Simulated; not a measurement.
# In2Sb2S6, r2SCAN with spin-orbit coupling: a self-consistent calculation at fixed positions

Program: an electronic-structure code (development build), plane waves with its own PAW datasets. The cell is a known structure type with other elements put in, then strained and with its atoms displaced. It was generated, and needn't be a real material.

## Input

Lengths are in Å, energies in eV and positions fractional. Keys for the starting density, mixing and convergence are left out.

```yaml
crystal:
  lattice:
    - [3.318907, 5.651611, 0.109596]
    - [-3.419857, 5.709894, 0.0197]
    - [-3.292372, 2.000642, 6.716552]
  atoms:
    - { symbol: In, position: [0.339301, 0.345868, 0.969896] }
    - { symbol: In, position: [0.657792, 0.694848, 0.998188] }
    - { symbol: Sb, position: [0.08377, 0.862239, 0.192755] }
    - { symbol: Sb, position: [0.925227, 0.11191, 0.823063] }
    - { symbol: S, position: [0.789526, 0.149149, 0.262045] }
    - { symbol: S, position: [0.114053, 0.478111, 0.265486] }
    - { symbol: S, position: [0.388822, 0.842072, 0.263397] }
    - { symbol: S, position: [0.251193, 0.825644, 0.754038] }
    - { symbol: S, position: [0.914515, 0.500335, 0.727968] }
    - { symbol: S, position: [0.601468, 0.16214, 0.753544] }
kpoints:
  mp_grid: { grid: [3, 4, 3], shift: [0.0, 0.5, 0.0] }
magnetization:
  noncollinear: true
  spin_orbit: true
scf:
  occupations: { method: fermi_dirac }
hamiltonian:
  pseudopotentials: { kind: paw_fr }
  xc: r2scan
basis:
  ecutwfc: 500
```

## Result

- Free energy: -29612.1547 eV per cell, -2961.2155 eV per atom (its zero depends on the PAW datasets)
- Energy extrapolated to zero smearing: -29612.0786 eV per cell
- Valence electrons: 92
- k-points at the start of the run: 18
- Spin: spinor wavefunctions, with every site's spin moment under 0.01 μB

Electrons near each atom are the smooth valence density's integral over a sphere (radii in Å: In 1.40, Sb 1.40, S 1.32). The spheres may overlap, only waves up to 11 Å⁻¹ are summed, and the values aren't ionic charges.

| Atom | Electrons |
|---|---|
| In 1 | 11.29 |
| In 2 | 11.30 |
| Sb 3 | 13.94 |
| Sb 4 | 13.80 |
| S 5 | 5.37 |
| S 6 | 5.33 |
| S 7 | 5.67 |
| S 8 | 5.35 |
| S 9 | 5.29 |
| S 10 | 5.70 |

Long-wave Fourier components of the smooth valence density, as the integral over the cell of the density times exp(-iG·r), in electrons:

| h k l | d, Å | Re | Im |
|---|---|---|---|
| 0 0 1 | 6.737 | 31.0 | 1.62 |
| 0 1 1 | 5.593 | 14.9 | 0.21 |
| 1 0 0 | 5.581 | 11.6 | -1.76 |
| 1 1 0 | 5.434 | 14.4 | 2.21 |
| 0 1 0 | 5.083 | 8.09 | 2.29 |
| 1 1 1 | 5.001 | 3.73 | 0.18 |
| 1 0 -1 | 4.922 | 7.36 | 2.22 |
| 1 0 1 | 3.863 | -12.2 | -1.59 |
| 0 1 2 | 3.799 | -5.04 | 0.99 |
| 1 1 -1 | 3.732 | -3.83 | 2.51 |
| 0 0 2 | 3.368 | -15.4 | 5.57 |
| 1 -1 -1 | 3.368 | 26.2 | 0.49 |
| 0 1 -1 | 3.342 | -14.5 | 1.62 |
| 1 1 2 | 3.330 | -20.7 | 0.48 |

This state isn't known to be the ground state.
